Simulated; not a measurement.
# Sm2Fe4, a composed functional: a self-consistent calculation at fixed positions

Program: an electronic-structure code (development build), plane waves with its own PAW datasets. The cell is a slab in vacuum. It was generated, and needn't be a real material.

## Input

Lengths are in Å, energies in eV and positions fractional. Keys for the starting density, mixing and convergence are left out.

```yaml
crystal:
  lattice:
    - [5.446624, 0.0, 0.0]
    - [2.76771, 4.711499, 0.0]
    - [0.0, 0.0, 19.87367713]
  atoms:
    - { symbol: Sm, position: [0.046858, 0.135632, 0.42770142] }
    - { symbol: Sm, position: [0.383587, 0.396755, 0.48826504] }
    - { symbol: Fe, position: [0.892715, 0.9099, 0.57229858] }
    - { symbol: Fe, position: [0.74913, 0.713796, 0.45965841] }
    - { symbol: Fe, position: [0.896866, 0.369629, 0.56241341] }
    - { symbol: Fe, position: [0.379033, 0.928998, 0.56916533] }
kpoints:
  mp_grid: { grid: [4, 4, 1], shift: [0.0, 0.0, 0.0] }
magnetization:
  spin_polarized: false
scf:
  occupations: { method: fermi_dirac }
hamiltonian:
  pseudopotentials: { kind: paw }
  xc: { exchange: r2scan, correlation: pbesol }
efield:
  axis: 3
  dipole_correction: true
basis:
  ecutwfc: 500
```

## Result

- Free energy: -34474.8203 eV per cell, -5745.8034 eV per atom (its zero depends on the PAW datasets)
- Energy extrapolated to zero smearing: -34474.4030 eV per cell
- Valence electrons: 96
- k-points at the start of the run: 10
- Spin: not polarised

Electrons near each atom are the smooth valence density's integral over a sphere (radii in Å: Sm 1.40, Fe 1.40). The spheres may overlap, only waves up to 11 Å⁻¹ are summed, and the values aren't ionic charges.

| Atom | Electrons |
|---|---|
| Sm 1 | 13.76 |
| Sm 2 | 13.74 |
| Fe 3 | 15.23 |
| Fe 4 | 15.36 |
| Fe 5 | 15.39 |
| Fe 6 | 15.26 |

Long-wave Fourier components of the smooth valence density, as its integral over the cell times exp(-iG·r), in electrons:

| h k l | d, Å | Re | Im |
|---|---|---|---|
| 0 0 1 | 19.874 | -88.5 | 7.72 |
| 0 0 2 | 9.937 | 67.9 | -13.5 |
| 0 0 3 | 6.625 | -39.9 | 15.7 |
| 0 0 4 | 4.968 | 10.9 | -13.9 |
| 1 1 0 | 4.735 | -8.24 | -15.9 |
| 0 1 0 | 4.712 | 9.79 | 0.53 |
| 1 0 0 | 4.696 | 14.2 | 9.82 |
| 1 1 1 | 4.606 | 8.44 | 14.2 |
| 1 1 -1 | 4.606 | 7.85 | 13.2 |
| 0 1 1 | 4.584 | -10.3 | 4.24 |
| 0 1 -1 | 4.584 | -4.74 | -5.32 |
| 1 0 1 | 4.570 | -13.5 | -8.68 |
| 1 0 -1 | 4.570 | -10.5 | -9.55 |
| 1 1 2 | 4.274 | -8.78 | -9.17 |

This state isn't known to be the ground state.
